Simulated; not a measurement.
# Ag2As4Tb2, PBE +U: a self-consistent calculation at fixed positions

Program: an electronic-structure code (development build), plane waves with its own PAW datasets. The cell is a known structure type with other elements put in, at an estimated volume. It was generated, and needn't be a real material.

## Input

Lengths are in Å, energies in eV and positions fractional. Keys for the starting density, mixing and convergence are left out.

```yaml
crystal:
  lattice:
    - [4.05665041, 0.0, 0.0]
    - [0.0, 4.05665041, 0.0]
    - [0.0, 0.0, 10.47186317]
  atoms:
    - { symbol: Ag, position: [0.75, 0.25, 0.0] }
    - { symbol: Ag, position: [0.25, 0.75, 0.0] }
    - { symbol: As, position: [0.25, 0.25, 0.1747] }
    - { symbol: As, position: [0.75, 0.75, 0.8253] }
    - { symbol: Tb, position: [0.25, 0.25, 0.7293], spin: 6.0 }
    - { symbol: Tb, position: [0.75, 0.75, 0.2707], spin: 6.0 }
    - { symbol: As, position: [0.75, 0.25, 0.5] }
    - { symbol: As, position: [0.25, 0.75, 0.5] }
kpoints:
  mp_grid: { grid: [5, 5, 2], shift: [0.5, 0.5, 0.0] }
magnetization:
  spin_polarized: true
scf:
  occupations: { method: fermi_dirac, width: 0.021 }
hamiltonian:
  pseudopotentials: { kind: paw }
  xc: pbe
  hubbard:
    projectors: all-electron-ortho-atomic
    sites: [{ species: Tb, l: f, u_eff: 2.34 }]
basis:
  ecutwfc: 420
```

## Result

- Free energy: -54498.4238 eV per cell, -6812.3030 eV per atom (its zero depends on the PAW datasets)
- Energy extrapolated to zero smearing: -54498.4195 eV per cell
- Valence electrons: 136
- k-points at the start of the run: 26 (the crystal's symmetry wasn't imposed)
- Spin: collinear
- Total spin moment of the cell: about 11.8 μB

Electrons near each atom are the smooth valence density's integral over a sphere (radii in Å: Ag 1.40, As 1.40, Tb 1.40). The spheres may overlap, only waves up to 11 Å⁻¹ are summed, and the values aren't ionic charges. The spin moments are the program's own, from other spheres that don't overlap.

| Atom | Electrons | Spin moment, μB |
|---|---|---|
| Ag 1 | 18.16 | -0.01 |
| Ag 2 | 18.16 | -0.01 |
| As 3 | 14.12 | -0.04 |
| As 4 | 14.12 | -0.04 |
| Tb 5 | 16.64 | 5.97 |
| Tb 6 | 16.64 | 5.97 |
| As 7 | 13.89 | -0.05 |
| As 8 | 13.89 | -0.05 |

Long-wave Fourier components of the smooth valence density, as its integral over the cell times exp(-iG·r), in electrons:

| h k l | d, Å | Re | Im |
|---|---|---|---|
| 0 0 1 | 10.472 | 16.2 | 0.00 |
| 0 0 2 | 5.236 | 13.4 | 0.00 |
| 0 1 1 | 3.783 | 6.02 | 0.00 |
| 0 1 -1 | 3.783 | -6.02 | 0.00 |
| 1 0 1 | 3.783 | 6.02 | 0.00 |
| 1 0 -1 | 3.783 | -6.02 | 0.00 |
| 0 0 3 | 3.491 | -6.12 | 0.00 |
| 0 1 2 | 3.207 | -23.2 | 0.00 |
| 0 1 -2 | 3.207 | 23.2 | 0.00 |
| 1 0 2 | 3.207 | -23.2 | 0.00 |
| 1 0 -2 | 3.207 | 23.2 | 0.00 |
| 1 1 0 | 2.869 | 2.37 | 0.00 |
| 1 -1 0 | 2.869 | -2.37 | 0.00 |
| 1 1 1 | 2.767 | -1.15 | 0.00 |

This state isn't known to be the ground state. An open f shell has many self-consistent states, and a run often ends in a higher one.
